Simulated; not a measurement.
# Tl, r2SCAN: a self-consistent calculation at fixed positions

Program: an electronic-structure code (development build), plane waves with its own PAW datasets. The system is an isolated atom, molecule or cluster in a periodic box.

## Input

Lengths are in Å, energies in eV and positions fractional. Keys for the starting density, mixing and convergence are left out.

```yaml
crystal:
  lattice:
    - [11.400564, 0.0, 0.0]
    - [0.0, 8.695971, 0.0]
    - [0.0, 0.0, 9.301998]
  atoms:
    - { symbol: Tl, position: [0.83273, 0.541165, 0.65216] }
kpoints:
  mp_grid: { grid: [1, 1, 1], shift: [0.0, 0.0, 0.0] }
magnetization:
  spin_polarized: false
scf:
  occupations: { method: fermi_dirac }
  lower_state_search: "off"
hamiltonian:
  pseudopotentials: { kind: paw }
  xc: r2scan
basis:
  ecutwfc: 500
```

## Result

- Free energy: -11456.2479 eV per cell, -11456.2479 eV per atom (its zero depends on the PAW datasets)
- Energy extrapolated to zero smearing: -11456.1293 eV per cell
- Valence electrons: 13
- k-points at the start of the run: 1
- Spin: not polarised

Electrons near each atom are the smooth valence density's integral over a sphere (radii in Å: Tl 1.40). The spheres may overlap, only waves up to 11 Å⁻¹ are summed, and the values aren't ionic charges.

| Atom | Electrons |
|---|---|
| Tl 1 | 11.14 |

Long-wave Fourier components of the smooth valence density, as its integral over the cell times exp(-iG·r), in electrons:

| h k l | d, Å | Re | Im |
|---|---|---|---|
| 1 0 0 | 11.401 | 6.07 | 10.6 |
| 0 0 1 | 9.302 | -6.93 | 9.83 |
| 0 1 0 | 8.696 | -11.5 | 3.05 |
| 1 0 1 | 7.207 | -11.3 | -1.08 |
| 1 0 -1 | 7.207 | 4.80 | -10.3 |
| 1 1 0 | 6.914 | -7.90 | -8.02 |
| 1 -1 0 | 6.914 | -2.91 | -10.9 |
| 0 1 1 | 6.352 | 3.86 | -10.4 |
| 0 1 -1 | 6.352 | 8.49 | 7.11 |
| 2 0 0 | 5.700 | -5.25 | 8.94 |
| 1 1 1 | 5.549 | 10.4 | -1.71 |
| 1 1 -1 | 5.549 | -1.86 | 10.3 |
| 1 -1 1 | 5.549 | 9.86 | 3.64 |
| 1 -1 -1 | 5.549 | -6.73 | 8.07 |

This state isn't known to be the ground state.
